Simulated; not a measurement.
# Ge14Cs2, PBE: a self-consistent calculation at fixed positions

Program: an electronic-structure code (development build), plane waves with its own PAW datasets. The cell is a known structure type with other elements put in, then strained and with its atoms displaced. It was generated, and needn't be a real material.

## Input

Lengths are in Å, energies in eV and positions fractional. Keys for the starting density, mixing and convergence are left out.

```yaml
crystal:
  lattice:
    - [6.496229, -0.004116, 0.001763]
    - [-3.251679, 5.758678, -0.071941]
    - [-3.246724, 1.800931, 9.390252]
  atoms:
    - { symbol: Ge, position: [0.46616, 0.604941, 0.408699] }
    - { symbol: Ge, position: [0.527108, 0.443306, 0.608598] }
    - { symbol: Ge, position: [0.241071, 0.820234, 0.253144] }
    - { symbol: Ge, position: [0.21165, 0.150879, 0.265992] }
    - { symbol: Ge, position: [0.780235, 0.781698, 0.266441] }
    - { symbol: Ge, position: [0.747144, 0.221528, 0.759324] }
    - { symbol: Ge, position: [0.216043, 0.237508, 0.789375] }
    - { symbol: Ge, position: [0.78029, 0.806914, 0.754755] }
    - { symbol: Ge, position: [0.771098, 0.113996, 0.041307] }
    - { symbol: Ge, position: [0.836697, 0.617242, 0.031381] }
    - { symbol: Ge, position: [0.436819, 0.153726, 0.064061] }
    - { symbol: Ge, position: [0.217673, 0.830247, 0.922558] }
    - { symbol: Ge, position: [0.575107, 0.819513, 0.953894] }
    - { symbol: Ge, position: [0.204344, 0.377445, 0.971148] }
    - { symbol: Cs, position: [0.803757, 0.168345, 0.420243] }
    - { symbol: Cs, position: [0.138016, 0.731465, 0.601099] }
kpoints:
  mp_grid: { grid: [3, 3, 2], shift: [0.0, 0.5, 0.0] }
magnetization:
  spin_polarized: false
scf:
  occupations: { method: fermi_dirac }
  lower_state_search: "off"
hamiltonian:
  pseudopotentials: { kind: paw }
  xc: pbe
basis:
  ecutwfc: 420
```

## Result

- Free energy: -71460.8929 eV per cell, -4466.3058 eV per atom (its zero depends on the PAW datasets)
- Energy extrapolated to zero smearing: -71460.7561 eV per cell
- Valence electrons: 214
- k-points at the start of the run: 10
- Spin: not polarised

Electrons near each atom are the smooth valence density's integral over a sphere (radii in Å: Ge 1.40, Cs 1.40). The spheres may overlap, only waves up to 11 Å⁻¹ are summed, and the values aren't ionic charges.

| Atom | Electrons |
|---|---|
| Ge 1 | 13.47 |
| Ge 2 | 13.42 |
| Ge 3 | 13.05 |
| Ge 4 | 12.86 |
| Ge 5 | 12.93 |
| Ge 6 | 12.86 |
| Ge 7 | 12.95 |
| Ge 8 | 12.80 |
| Ge 9 | 13.47 |
| Ge 10 | 12.86 |
| Ge 11 | 13.22 |
| Ge 12 | 13.19 |
| Ge 13 | 13.64 |
| Ge 14 | 13.07 |
| Cs 15 | 6.72 |
| Cs 16 | 6.74 |

Long-wave Fourier components of the smooth valence density, as its integral over the cell times exp(-iG·r), in electrons:

| h k l | d, Å | Re | Im |
|---|---|---|---|
| 0 0 1 | 9.413 | 42.6 | 2.95 |
| 0 1 0 | 5.667 | 12.9 | 7.85 |
| 1 -1 -1 | 5.536 | -6.75 | -0.22 |
| 1 0 0 | 5.532 | -15.8 | 0.53 |
| 0 1 1 | 5.283 | 37.2 | -16.0 |
| 1 -1 0 | 5.277 | 24.0 | 1.15 |
| 1 0 -1 | 5.271 | 19.5 | -1.96 |
| 0 0 2 | 4.706 | -0.12 | 13.0 |
| 0 1 -1 | 4.516 | 6.56 | 7.06 |
| 1 -1 -2 | 4.389 | 6.69 | 7.23 |
| 1 0 1 | 4.388 | -5.05 | -1.11 |
| 1 -1 1 | 4.024 | -23.9 | -0.98 |
| 1 0 -2 | 4.020 | -35.4 | -0.57 |
| 0 1 2 | 3.981 | -36.2 | 6.54 |

This state isn't known to be the ground state.
